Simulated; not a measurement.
# K2CuO4, PBEsol: a self-consistent calculation at fixed positions

Program: an electronic-structure code (development build), plane waves with its own PAW datasets. The cell is a crystal's, with a point defect. It was generated, and needn't be a real material.

## Input

Lengths are in Å, energies in eV and positions fractional. Keys for the starting density, mixing and convergence are left out.

```yaml
crystal:
  lattice:
    - [4.282591, 0.016107, -0.007044]
    - [2.119641, -5.990789, -0.113434]
    - [0.008736, -0.1014, -5.405588]
  atoms:
    - { symbol: K, position: [0.301696, 0.380605, 0.746903] }
    - { symbol: K, position: [0.72672, 0.597144, 0.269681] }
    - { symbol: Cu, position: [0.927667, 0.064232, 0.25242] }
    - { symbol: O, position: [0.084422, 0.808111, 0.945236] }
    - { symbol: O, position: [0.88735, 0.234254, 0.49454] }
    - { symbol: O, position: [0.934811, 0.236426, 0.048177] }
    - { symbol: O, position: [0.141173, 0.764829, 0.51155] }
kpoints:
  mp_grid: { grid: [5, 3, 4], shift: [0.0, 0.0, 0.0] }
magnetization:
  spin_polarized: false
scf:
  occupations: { method: fermi_dirac, width: 0.098 }
  lower_state_search: "off"
hamiltonian:
  pseudopotentials: { kind: paw }
  xc: pbesol
basis:
  ecutwfc: 420
```

## Result

- Free energy: -11854.1998 eV per cell, -1693.4571 eV per atom (its zero depends on the PAW datasets)
- Energy extrapolated to zero smearing: -11854.0261 eV per cell
- Valence electrons: 61
- k-points at the start of the run: 31
- Spin: not polarised

Electrons near each atom are the smooth valence density's integral over a sphere (radii in Å: K 1.40, Cu 1.40, O 0.95). The spheres may overlap, only waves up to 11 Å⁻¹ are summed, and the values aren't ionic charges.

| Atom | Electrons |
|---|---|
| K 1 | 7.86 |
| K 2 | 7.92 |
| Cu 3 | 20.23 |
| O 4 | 5.22 |
| O 5 | 5.54 |
| O 6 | 5.72 |
| O 7 | 5.28 |

Long-wave Fourier components of the smooth valence density, as its integral over the cell times exp(-iG·r), in electrons:

| h k l | d, Å | Re | Im |
|---|---|---|---|
| 0 1 0 | 5.996 | 8.03 | -7.98 |
| 0 0 1 | 5.403 | -1.90 | -16.5 |
| 0 1 1 | 4.090 | -0.40 | -14.2 |
| 1 0 0 | 4.043 | 27.7 | 6.12 |
| 1 1 0 | 4.024 | 24.9 | -1.19 |
| 0 1 -1 | 3.942 | 3.77 | 12.8 |
| 1 1 1 | 3.252 | -13.1 | -14.0 |
| 1 0 -1 | 3.251 | -17.4 | 13.6 |
| 1 0 1 | 3.223 | 19.9 | -14.6 |
| 1 1 -1 | 3.203 | 9.82 | 13.8 |
| 0 2 0 | 2.998 | -4.40 | -8.00 |
| 1 -1 0 | 2.933 | 9.32 | 9.98 |
| 1 2 0 | 2.911 | 12.5 | -2.52 |
| 0 0 2 | 2.701 | -7.83 | 1.27 |

This state isn't known to be the ground state.
